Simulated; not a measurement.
# GaS3, r2SCAN: a self-consistent calculation at fixed positions

Program: an electronic-structure code (development build), plane waves with its own PAW datasets. The system is an isolated atom, molecule or cluster in a periodic box.

## Input

Lengths are in Å, energies in eV and positions fractional. Keys for the starting density, mixing and convergence are left out.

```yaml
crystal:
  lattice:
    - [10.522746, 0.0, 0.0]
    - [0.0, 10.522746, 0.0]
    - [0.0, 0.0, 10.522746]
  atoms:
    - { symbol: Ga, position: [0.5, 0.5, 0.5] }
    - { symbol: S, position: [0.374590736, 0.614373249, 0.377192198] }
    - { symbol: S, position: [0.385626751, 0.374590736, 0.622807802] }
    - { symbol: S, position: [0.625409264, 0.385626751, 0.377192198] }
kpoints:
  mp_grid: { grid: [1, 1, 1], shift: [0.0, 0.0, 0.0] }
magnetization:
  spin_polarized: false
scf:
  occupations: { method: fermi_dirac, width: 0.0117 }
  lower_state_search: "off"
hamiltonian:
  pseudopotentials: { kind: paw }
  xc: r2scan
basis:
  ecutwfc: 500
```

## Result

- Free energy: -6503.0768 eV per cell, -1625.7692 eV per atom (its zero depends on the PAW datasets)
- Energy extrapolated to zero smearing: -6503.0615 eV per cell
- Valence electrons: 31
- k-points at the start of the run: 1
- Spin: not polarised

Electrons near each atom are the smooth valence density's integral over a sphere (radii in Å: Ga 1.40, S 1.32). The spheres may overlap, only waves up to 11 Å⁻¹ are summed, and the values aren't ionic charges.

| Atom | Electrons |
|---|---|
| Ga 1 | 12.30 |
| S 2 | 5.01 |
| S 3 | 5.01 |
| S 4 | 5.01 |

Long-wave Fourier components of the smooth valence density, as its integral over the cell times exp(-iG·r), in electrons:

| h k l | d, Å | Re | Im |
|---|---|---|---|
| 0 0 1 | 10.523 | -24.4 | -4.01 |
| 0 1 0 | 10.523 | -24.8 | -4.07 |
| 1 0 0 | 10.523 | -24.5 | -3.79 |
| 0 1 1 | 7.441 | 22.8 | 5.69 |
| 0 1 -1 | 7.441 | 17.6 | -0.25 |
| 1 0 1 | 7.441 | 22.4 | 4.99 |
| 1 0 -1 | 7.441 | 17.6 | 0.07 |
| 1 1 0 | 7.441 | 22.7 | 5.34 |
| 1 -1 0 | 7.441 | 17.8 | -0.37 |
| 1 1 1 | 6.075 | -22.1 | -10.1 |
| 1 1 -1 | 6.075 | -15.3 | 3.00 |
| 1 -1 1 | 6.075 | -15.2 | 3.14 |
| 1 -1 -1 | 6.075 | -15.6 | -2.64 |
| 0 0 2 | 5.261 | 11.6 | 4.70 |

This state isn't known to be the ground state.
